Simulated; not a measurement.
# Li3Hg, PBE: a self-consistent calculation at fixed positions

Program: an electronic-structure code (development build), plane waves with its own PAW datasets. The cell matches entry 1539517 of the Crystallography Open Database, at 1.050 times its volume per atom.

## Input

Lengths are in Å, energies in eV and positions fractional. Keys for the starting density, mixing and convergence are left out.

```yaml
crystal:
  lattice:
    - [0.0, 3.334231, 3.334231]
    - [3.334231, 0.0, 3.334231]
    - [3.334231, 3.334231, 0.0]
  atoms:
    - { symbol: Li, position: [0.25, 0.25, 0.25] }
    - { symbol: Li, position: [0.75, 0.75, 0.75] }
    - { symbol: Hg, position: [0.0, 0.0, 0.0] }
    - { symbol: Li, position: [0.5, 0.5, 0.5] }
kpoints:
  mp_grid: { grid: [5, 5, 5], shift: [0.0, 0.0, 0.0] }
magnetization:
  spin_polarized: false
scf:
  occupations: { method: fermi_dirac }
  lower_state_search: "off"
hamiltonian:
  pseudopotentials: { kind: paw }
  xc: pbe
basis:
  ecutwfc: 420
```

## Result

- Free energy: -14428.6581 eV per cell, -3607.1645 eV per atom (its zero depends on the PAW datasets)
- Energy extrapolated to zero smearing: -14428.6185 eV per cell
- Valence electrons: 29
- k-points at the start of the run: 10
- Spin: not polarised

Electrons near each atom are the smooth valence density's integral over a sphere (radii in Å: Li 1.40, Hg 1.40). The spheres may overlap, only waves up to 11 Å⁻¹ are summed, and the values aren't ionic charges.

| Atom | Electrons |
|---|---|
| Li 1 | 2.63 |
| Li 2 | 2.63 |
| Hg 3 | 18.57 |
| Li 4 | 2.52 |

Long-wave Fourier components of the smooth valence density, as its integral over the cell times exp(-iG·r), in electrons:

| h k l | d, Å | Re | Im |
|---|---|---|---|
| 0 1 0 | 3.850 | 12.8 | 0.00 |
| 1 0 0 | 3.850 | 12.8 | 0.00 |
| 0 0 1 | 3.850 | 12.8 | 0.00 |
| 1 1 1 | 3.850 | 12.8 | 0.00 |
| 1 1 0 | 3.334 | 11.6 | 0.00 |
| 0 1 1 | 3.334 | 11.6 | 0.00 |
| 1 0 1 | 3.334 | 11.6 | 0.00 |
| 1 -1 0 | 2.358 | 14.5 | 0.00 |
| 0 1 -1 | 2.358 | 14.5 | 0.00 |
| 1 0 -1 | 2.358 | 14.5 | 0.00 |
| 1 2 1 | 2.358 | 14.5 | 0.00 |
| 2 1 1 | 2.358 | 14.5 | 0.00 |
| 1 1 2 | 2.358 | 14.5 | 0.00 |
| 0 2 1 | 2.011 | 6.28 | 0.00 |

This state isn't known to be the ground state.
